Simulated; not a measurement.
# K2F6CoNa, PBEsol: a self-consistent calculation at fixed positions

Program: an electronic-structure code (development build), plane waves with its own PAW datasets. The cell is a known structure type with other elements put in, at an estimated volume. It was generated, and needn't be a real material.

## Input

Lengths are in Å, energies in eV and positions fractional. Keys for the starting density, mixing and convergence are left out.

```yaml
crystal:
  lattice:
    - [0.0, 4.201199, 4.201199]
    - [4.201199, 0.0, 4.201199]
    - [4.201199, 4.201199, 0.0]
  atoms:
    - { symbol: K, position: [0.25, 0.25, 0.25] }
    - { symbol: K, position: [0.75, 0.75, 0.75] }
    - { symbol: F, position: [0.762, 0.238, 0.238] }
    - { symbol: F, position: [0.238, 0.762, 0.238] }
    - { symbol: F, position: [0.238, 0.762, 0.762] }
    - { symbol: F, position: [0.762, 0.238, 0.762] }
    - { symbol: F, position: [0.238, 0.238, 0.762] }
    - { symbol: F, position: [0.762, 0.762, 0.238] }
    - { symbol: Co, position: [0.0, 0.0, 0.0] }
    - { symbol: Na, position: [0.5, 0.5, 0.5] }
kpoints:
  mp_grid: { grid: [4, 4, 4], shift: [0.0, 0.0, 0.0] }
magnetization:
  spin_polarized: true
  magnetic_field: 18.93
scf:
  occupations: { method: fermi_dirac, width: 0.0286 }
hamiltonian:
  pseudopotentials: { kind: paw }
  xc: pbesol
basis:
  ecutwfc: 420
```

## Result

- Free energy: -14410.9004 eV per cell, -1441.0900 eV per atom (its zero depends on the PAW datasets)
- Energy extrapolated to zero smearing: -14410.8837 eV per cell
- Valence electrons: 86
- k-points at the start of the run: 36 (the crystal's symmetry wasn't imposed)
- Spin: collinear
- Total spin moment of the cell: about 4.0 μB

Electrons near each atom are the smooth valence density's integral over a sphere (radii in Å: K 1.40, F 0.96, Co 1.39, Na 1.40). The spheres may overlap, only waves up to 11 Å⁻¹ are summed, and the values aren't ionic charges. The spin moments are the program's own, from other spheres that don't overlap.

| Atom | Electrons | Spin moment, μB |
|---|---|---|
| K 1 | 7.81 | 0.00 |
| K 2 | 7.81 | 0.00 |
| F 3 | 6.66 | 0.13 |
| F 4 | 6.66 | 0.13 |
| F 5 | 6.66 | 0.13 |
| F 6 | 6.66 | 0.13 |
| F 7 | 6.66 | 0.13 |
| F 8 | 6.66 | 0.13 |
| Co 9 | 16.57 | 3.00 |
| Na 10 | 8.66 | 0.01 |

Long-wave Fourier components of the smooth valence density, as its integral over the cell times exp(-iG·r), in electrons:

| h k l | d, Å | Re | Im |
|---|---|---|---|
| 0 0 1 | 4.851 | 9.72 | 0.00 |
| 0 1 0 | 4.851 | 9.72 | 0.00 |
| 1 0 0 | 4.851 | 9.72 | 0.00 |
| 1 1 1 | 4.851 | 9.72 | 0.00 |
| 0 1 1 | 4.201 | 21.3 | 0.00 |
| 1 0 1 | 4.201 | 21.3 | 0.00 |
| 1 1 0 | 4.201 | 21.3 | 0.00 |
| 0 1 -1 | 2.971 | 18.1 | 0.00 |
| 1 0 -1 | 2.971 | 18.1 | 0.00 |
| 1 1 2 | 2.971 | 18.1 | 0.00 |
| 1 2 1 | 2.971 | 18.1 | 0.00 |
| 1 -1 0 | 2.971 | 18.1 | 0.00 |
| 2 1 1 | 2.971 | 18.1 | 0.00 |
| 0 1 2 | 2.533 | 4.28 | 0.00 |

This state isn't known to be the ground state.
